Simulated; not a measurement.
# Bi2O4Br2Sr2, PBE: a self-consistent calculation at fixed positions

Program: an electronic-structure code (development build), plane waves with its own PAW datasets. The cell is strained, with displaced atoms. It was generated, and needn't be a real material.

## Input

Lengths are in Å, energies in eV and positions fractional. Keys for the starting density, mixing and convergence are left out.

```yaml
crystal:
  lattice:
    - [5.949946, -0.00977, -0.092952]
    - [2.985835, -6.200104, -0.116177]
    - [0.090992, -0.061371, -5.469101]
  atoms:
    - { symbol: Bi, position: [0.056586, 0.842182, 0.76724] }
    - { symbol: Bi, position: [0.900293, 0.153114, 0.239849] }
    - { symbol: O, position: [0.254401, 0.982345, 0.01479] }
    - { symbol: O, position: [0.758398, 0.98962, 0.498372] }
    - { symbol: O, position: [0.779877, 0.980514, 0.952464] }
    - { symbol: O, position: [0.261456, 0.001712, 0.501739] }
    - { symbol: Br, position: [0.745135, 0.523383, 0.771695] }
    - { symbol: Br, position: [0.266406, 0.502665, 0.25042] }
    - { symbol: Sr, position: [0.38647, 0.207407, 0.748202] }
    - { symbol: Sr, position: [0.630099, 0.774129, 0.265949] }
kpoints:
  mp_grid: { grid: [4, 3, 4], shift: [0.0, 0.5, 0.0] }
magnetization:
  spin_polarized: false
scf:
  occupations: { method: fermi_dirac }
  lower_state_search: "off"
hamiltonian:
  pseudopotentials: { kind: paw }
  xc: pbe
basis:
  ecutwfc: 420
```

## Result

- Free energy: -39724.5374 eV per cell, -3972.4537 eV per atom (its zero depends on the PAW datasets)
- Energy extrapolated to zero smearing: -39724.5374 eV per cell
- Valence electrons: 88
- k-points at the start of the run: 26
- Spin: not polarised

Electrons near each atom are the smooth valence density's integral over a sphere (radii in Å: Bi 1.40, O 0.95, Br 1.40, Sr 1.40). The spheres may overlap, only waves up to 11 Å⁻¹ are summed, and the values aren't ionic charges.

| Atom | Electrons |
|---|---|
| Bi 1 | 13.28 |
| Bi 2 | 12.74 |
| O 3 | 5.63 |
| O 4 | 5.72 |
| O 5 | 5.89 |
| O 6 | 5.61 |
| Br 7 | 6.12 |
| Br 8 | 6.11 |
| Sr 9 | 8.14 |
| Sr 10 | 8.12 |

Long-wave Fourier components of the smooth valence density, as the integral over the cell of the density times exp(-iG·r), in electrons:

| h k l | d, Å | Re | Im |
|---|---|---|---|
| 0 1 0 | 6.194 | 28.6 | 3.04 |
| 0 0 1 | 5.466 | 1.58 | 1.12 |
| 1 1 0 | 5.368 | 8.52 | 2.93 |
| 1 0 0 | 5.356 | 9.80 | 3.05 |
| 0 1 1 | 4.145 | -5.45 | 2.38 |
| 0 1 -1 | 4.054 | 5.17 | -0.74 |
| 1 1 1 | 3.906 | -6.19 | -2.47 |
| 1 0 1 | 3.863 | 10.1 | 1.30 |
| 1 0 -1 | 3.789 | -4.48 | -1.43 |
| 1 1 -1 | 3.758 | 12.4 | 2.19 |
| 1 2 0 | 3.397 | 5.95 | 0.53 |
| 1 -1 0 | 3.388 | 9.12 | -0.65 |
| 0 2 0 | 3.097 | 9.12 | 0.41 |
| 2 1 0 | 2.974 | 11.7 | 4.79 |

This state isn't known to be the ground state.
